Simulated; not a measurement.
# Ce2Zn10, r2SCAN: a self-consistent calculation at fixed positions

Program: an electronic-structure code (development build), plane waves with its own PAW datasets. The cell matches entry 1524410 of the Crystallography Open Database, at 0.969 times its volume per atom.

## Input

Lengths are in Å, energies in eV and positions fractional. Keys for the starting density, mixing and convergence are left out.

```yaml
crystal:
  lattice:
    - [5.37311791, 0.0, 4.23516476]
    - [-2.68655896, 4.65325865, 0.0]
    - [5.37311791, 0.0, -4.23516476]
  atoms:
    - { symbol: Ce, position: [0.0, 0.0, 0.0], spin: 1.0 }
    - { symbol: Ce, position: [0.5, 0.0, 0.5], spin: -1.0 }
    - { symbol: Zn, position: [0.16665, 0.6667, 0.16665] }
    - { symbol: Zn, position: [0.66665, 0.6667, 0.66665] }
    - { symbol: Zn, position: [0.3333, 0.3333, 0.3333] }
    - { symbol: Zn, position: [0.8333, 0.3333, 0.8333] }
    - { symbol: Zn, position: [0.0, 0.0, 0.5] }
    - { symbol: Zn, position: [0.5, 0.0, 0.0] }
    - { symbol: Zn, position: [0.0, 0.5, 0.5] }
    - { symbol: Zn, position: [0.5, 0.5, 0.0] }
    - { symbol: Zn, position: [0.25, 0.5, 0.75] }
    - { symbol: Zn, position: [0.75, 0.5, 0.25] }
kpoints:
  mp_grid: { grid: [3, 4, 3], shift: [0.5, 0.5, 0.5] }
magnetization:
  spin_polarized: true
scf:
  occupations: { method: fermi_dirac }
hamiltonian:
  pseudopotentials: { kind: paw }
  xc: r2scan
basis:
  ecutwfc: 500
```

## Result

- Free energy: -46440.0682 eV per cell, -3870.0057 eV per atom (its zero depends on the PAW datasets)
- Energy extrapolated to zero smearing: -46439.9897 eV per cell
- Valence electrons: 144
- k-points at the start of the run: 12
- Spin: collinear
- Total spin moment of the cell: about 0.0 μB

Electrons near each atom are the smooth valence density's integral over a sphere (radii in Å: Ce 1.40, Zn 1.40). The spheres may overlap, only waves up to 11 Å⁻¹ are summed, and the values aren't ionic charges. The spin moments are the program's own, from other spheres that don't overlap.

| Atom | Electrons | Spin moment, μB |
|---|---|---|
| Ce 1 | 9.21 | 0.96 |
| Ce 2 | 9.21 | -0.96 |
| Zn 3 | 11.43 | 0.00 |
| Zn 4 | 11.43 | 0.00 |
| Zn 5 | 11.43 | 0.00 |
| Zn 6 | 11.43 | 0.00 |
| Zn 7 | 11.44 | 0.00 |
| Zn 8 | 11.44 | 0.00 |
| Zn 9 | 11.43 | 0.00 |
| Zn 10 | 11.43 | 0.00 |
| Zn 11 | 11.43 | 0.00 |
| Zn 12 | 11.43 | 0.00 |

Long-wave Fourier components of the smooth valence density, as its integral over the cell times exp(-iG·r), in electrons:

| h k l | d, Å | Re | Im |
|---|---|---|---|
| 0 1 0 | 4.653 | -25.2 | 0.00 |
| 1 -1 1 | 4.653 | -25.2 | -0.01 |
| 1 0 1 | 4.653 | -25.2 | -0.01 |
| 1 0 -1 | 4.235 | -5.70 | 0.00 |
| 1 1 -1 | 3.132 | 9.70 | 0.00 |
| 1 -1 -1 | 3.132 | 9.70 | 0.00 |
| 0 1 -2 | 3.132 | 9.68 | 0.01 |
| 2 -1 0 | 3.132 | 9.68 | -0.01 |
| 0 0 2 | 3.132 | 9.68 | -0.01 |
| 2 0 0 | 3.132 | 9.68 | -0.01 |
| 1 -2 1 | 2.687 | 23.0 | 0.01 |
| 1 1 1 | 2.687 | 23.0 | 0.01 |
| 2 -1 2 | 2.687 | 23.0 | 0.02 |
| 0 2 0 | 2.327 | 33.8 | 0.00 |

This state isn't known to be the ground state. An open f shell has many self-consistent states, and a run often ends in a higher one.
